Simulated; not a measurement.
# Cd3F3La3, PBE: a self-consistent calculation at fixed positions

Program: an electronic-structure code (development build), plane waves with its own PAW datasets. The cell is a known structure type with other elements put in, at an estimated volume. It was generated, and needn't be a real material.

## Input

Lengths are in Å, energies in eV and positions fractional. Keys for the starting density, mixing and convergence are left out.

```yaml
crystal:
  lattice:
    - [3.810908, 6.600684, 0.0]
    - [-3.810908, 6.600684, 0.0]
    - [0.0, 0.0, 4.031942]
  atoms:
    - { symbol: Cd, position: [0.75076, 0.24924, 0.5] }
    - { symbol: Cd, position: [0.24924, 0.0, 0.5] }
    - { symbol: Cd, position: [0.0, 0.75076, 0.5] }
    - { symbol: F, position: [0.0, 0.0, 0.0] }
    - { symbol: La, position: [0.40929, 0.59071, 0.0] }
    - { symbol: La, position: [0.59071, 0.0, 0.0] }
    - { symbol: La, position: [0.0, 0.40929, 0.0] }
    - { symbol: F, position: [0.6667, 0.6666, 0.5] }
    - { symbol: F, position: [0.3333, 0.3334, 0.5] }
kpoints:
  mp_grid: { grid: [3, 3, 5], shift: [0.0, 0.0, 0.0] }
magnetization:
  spin_polarized: false
scf:
  occupations: { method: methfessel_paxton, width: 0.0264 }
  lower_state_search: "off"
hamiltonian:
  pseudopotentials: { kind: paw }
  xc: pbe
basis:
  ecutwfc: 420
```

## Result

- Free energy: -45941.1857 eV per cell, -5104.5762 eV per atom (its zero depends on the PAW datasets)
- Energy extrapolated to zero smearing: -45941.1849 eV per cell
- Valence electrons: 114
- k-points at the start of the run: 12
- Spin: not polarised

Electrons near each atom are the smooth valence density's integral over a sphere (radii in Å: Cd 1.40, F 0.96, La 1.40). The spheres may overlap, only waves up to 11 Å⁻¹ are summed, and the values aren't ionic charges.

| Atom | Electrons |
|---|---|
| Cd 1 | 18.76 |
| Cd 2 | 18.76 |
| Cd 3 | 18.76 |
| F 4 | 6.62 |
| La 5 | 8.15 |
| La 6 | 8.15 |
| La 7 | 8.15 |
| F 8 | 6.62 |
| F 9 | 6.62 |

Long-wave Fourier components of the smooth valence density, as its integral over the cell times exp(-iG·r), in electrons:

| h k l | d, Å | Re | Im |
|---|---|---|---|
| 0 1 0 | 6.601 | 12.6 | 0.00 |
| 1 1 0 | 6.601 | 12.6 | 0.00 |
| 1 0 0 | 6.601 | 12.6 | 0.00 |
| 0 0 1 | 4.032 | -35.8 | 0.00 |
| 1 2 0 | 3.811 | -4.46 | -19.7 |
| 1 -1 0 | 3.811 | -4.46 | -19.7 |
| 2 1 0 | 3.811 | -4.46 | 19.7 |
| 0 1 1 | 3.441 | -6.35 | 0.00 |
| 0 1 -1 | 3.441 | -6.35 | 0.00 |
| 1 0 1 | 3.441 | -6.36 | 0.00 |
| 1 0 -1 | 3.441 | -6.36 | 0.00 |
| 1 1 1 | 3.441 | -6.36 | 0.00 |
| 1 1 -1 | 3.441 | -6.36 | 0.00 |
| 0 2 0 | 3.300 | -5.92 | 0.00 |

This state isn't known to be the ground state.
